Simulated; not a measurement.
# InRb2I6, r2SCAN: a self-consistent calculation at fixed positions

Program: an electronic-structure code (development build), plane waves with its own PAW datasets. The cell is a known structure type with other elements put in, then strained and with its atoms displaced. It was generated, and needn't be a real material.

## Input

Lengths are in Å, energies in eV and positions fractional. Keys for the starting density, mixing and convergence are left out.

```yaml
crystal:
  lattice:
    - [0.059282, 5.69753, 5.881935]
    - [6.024677, -0.008021, 5.949238]
    - [5.996134, 5.73629, 0.020523]
  atoms:
    - { symbol: In, position: [0.003207, 0.998503, 0.005118] }
    - { symbol: Rb, position: [0.240205, 0.247468, 0.256811] }
    - { symbol: Rb, position: [0.746006, 0.753406, 0.747037] }
    - { symbol: I, position: [0.754405, 0.243419, 0.243206] }
    - { symbol: I, position: [0.244082, 0.747519, 0.240407] }
    - { symbol: I, position: [0.243519, 0.754692, 0.753571] }
    - { symbol: I, position: [0.767783, 0.237752, 0.755879] }
    - { symbol: I, position: [0.243633, 0.25853, 0.746147] }
    - { symbol: I, position: [0.757525, 0.743341, 0.251501] }
kpoints:
  mp_grid: { grid: [3, 3, 3], shift: [0.5, 0.5, 0.0] }
magnetization:
  spin_polarized: false
scf:
  occupations: { method: fermi_dirac }
  lower_state_search: "off"
hamiltonian:
  pseudopotentials: { kind: paw }
  xc: r2scan
basis:
  ecutwfc: 500
```

## Result

- Free energy: -57344.8767 eV per cell, -6371.6530 eV per atom (its zero depends on the PAW datasets)
- Energy extrapolated to zero smearing: -57344.7507 eV per cell
- Valence electrons: 133
- k-points at the start of the run: 14
- Spin: not polarised

Electrons near each atom are the smooth valence density's integral over a sphere (radii in Å: In 1.40, Rb 1.40, I 1.40). The spheres may overlap, only waves up to 11 Å⁻¹ are summed, and the values aren't ionic charges.

| Atom | Electrons |
|---|---|
| In 1 | 11.34 |
| Rb 2 | 7.42 |
| Rb 3 | 7.42 |
| I 4 | 15.08 |
| I 5 | 15.10 |
| I 6 | 15.07 |
| I 7 | 15.08 |
| I 8 | 15.07 |
| I 9 | 15.07 |

Long-wave Fourier components of the smooth valence density, as its integral over the cell times exp(-iG·r), in electrons:

| h k l | d, Å | Re | Im |
|---|---|---|---|
| 0 1 0 | 6.812 | 12.1 | 0.17 |
| 1 1 1 | 6.799 | 15.4 | -0.40 |
| 0 0 1 | 6.771 | 12.8 | -0.33 |
| 1 0 0 | 6.710 | 16.1 | -0.30 |
| 0 1 1 | 5.980 | 26.3 | 1.23 |
| 1 1 0 | 5.905 | 26.2 | 0.22 |
| 1 0 1 | 5.721 | 26.3 | 0.33 |
| 1 2 1 | 4.233 | -4.84 | 1.15 |
| 1 0 -1 | 4.171 | -4.82 | -0.11 |
| 1 1 2 | 4.145 | -4.43 | -2.04 |
| 0 1 -1 | 4.125 | -4.62 | -0.14 |
| 1 -1 0 | 4.123 | -4.56 | 2.39 |
| 2 1 1 | 4.092 | -4.39 | 1.51 |
| 1 2 2 | 3.604 | 8.28 | -0.45 |

This state isn't known to be the ground state.
